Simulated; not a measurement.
# Ti2Ge2Er2, PBE: a self-consistent calculation at fixed positions

Program: an electronic-structure code (development build), plane waves with its own PAW datasets. The cell is a slab in vacuum. It was generated, and needn't be a real material.

## Input

Lengths are in Å, energies in eV and positions fractional. Keys for the starting density, mixing and convergence are left out.

```yaml
crystal:
  lattice:
    - [4.068393, 0.0, 0.0]
    - [0.008606, -4.027067, 0.0]
    - [0.0, 0.0, 18.992762]
  atoms:
    - { symbol: Ti, position: [0.259225, 0.727052, 0.351653] }
    - { symbol: Ti, position: [0.735701, 0.219508, 0.347607] }
    - { symbol: Ge, position: [0.229464, 0.258877, 0.052093] }
    - { symbol: Ge, position: [0.753814, 0.705251, 0.259002] }
    - { symbol: Er, position: [0.282556, 0.187444, 0.214298] }
    - { symbol: Er, position: [0.708636, 0.735532, 0.085615] }
kpoints:
  mp_grid: { grid: [5, 5, 1], shift: [0.0, 0.0, 0.0] }
magnetization:
  spin_polarized: false
scf:
  occupations: { method: fermi_dirac }
  lower_state_search: "off"
hamiltonian:
  pseudopotentials: { kind: paw }
  xc: pbe
basis:
  ecutwfc: 420
```

## Result

- Free energy: -37761.2370 eV per cell, -6293.5395 eV per atom (its zero depends on the PAW datasets)
- Energy extrapolated to zero smearing: -37760.5790 eV per cell
- Valence electrons: 96
- k-points at the start of the run: 13
- Spin: not polarised

Electrons near each atom are the smooth valence density's integral over a sphere (radii in Å: Ti 1.40, Ge 1.40, Er 1.40). The spheres may overlap, only waves up to 11 Å⁻¹ are summed, and the values aren't ionic charges.

| Atom | Electrons |
|---|---|
| Ti 1 | 10.78 |
| Ti 2 | 10.84 |
| Ge 3 | 12.82 |
| Ge 4 | 13.21 |
| Er 5 | 20.04 |
| Er 6 | 19.95 |

Long-wave Fourier components of the smooth valence density, as the integral over the cell of the density times exp(-iG·r), in electrons:

| h k l | d, Å | Re | Im |
|---|---|---|---|
| 0 0 1 | 18.993 | 22.0 | -69.7 |
| 0 0 2 | 9.496 | -18.7 | -12.6 |
| 0 0 3 | 6.331 | 16.2 | -8.48 |
| 0 0 4 | 4.748 | 0.69 | -26.8 |
| 1 0 0 | 4.068 | -7.48 | -0.23 |
| 0 1 0 | 4.027 | 1.64 | 0.74 |
| 1 0 1 | 3.978 | -2.48 | 5.28 |
| 1 0 -1 | 3.978 | -2.27 | -6.59 |
| 0 1 1 | 3.939 | -0.12 | -3.03 |
| 0 1 -1 | 3.939 | -0.91 | 2.14 |
| 0 0 5 | 3.799 | -4.45 | -18.7 |
| 1 0 2 | 3.740 | 1.63 | 5.44 |
| 1 0 -2 | 3.740 | 2.95 | -0.85 |
| 0 1 2 | 3.708 | -4.23 | 1.80 |

This state isn't known to be the ground state. Spin polarisation was switched off, and a magnetic state may lie much lower.
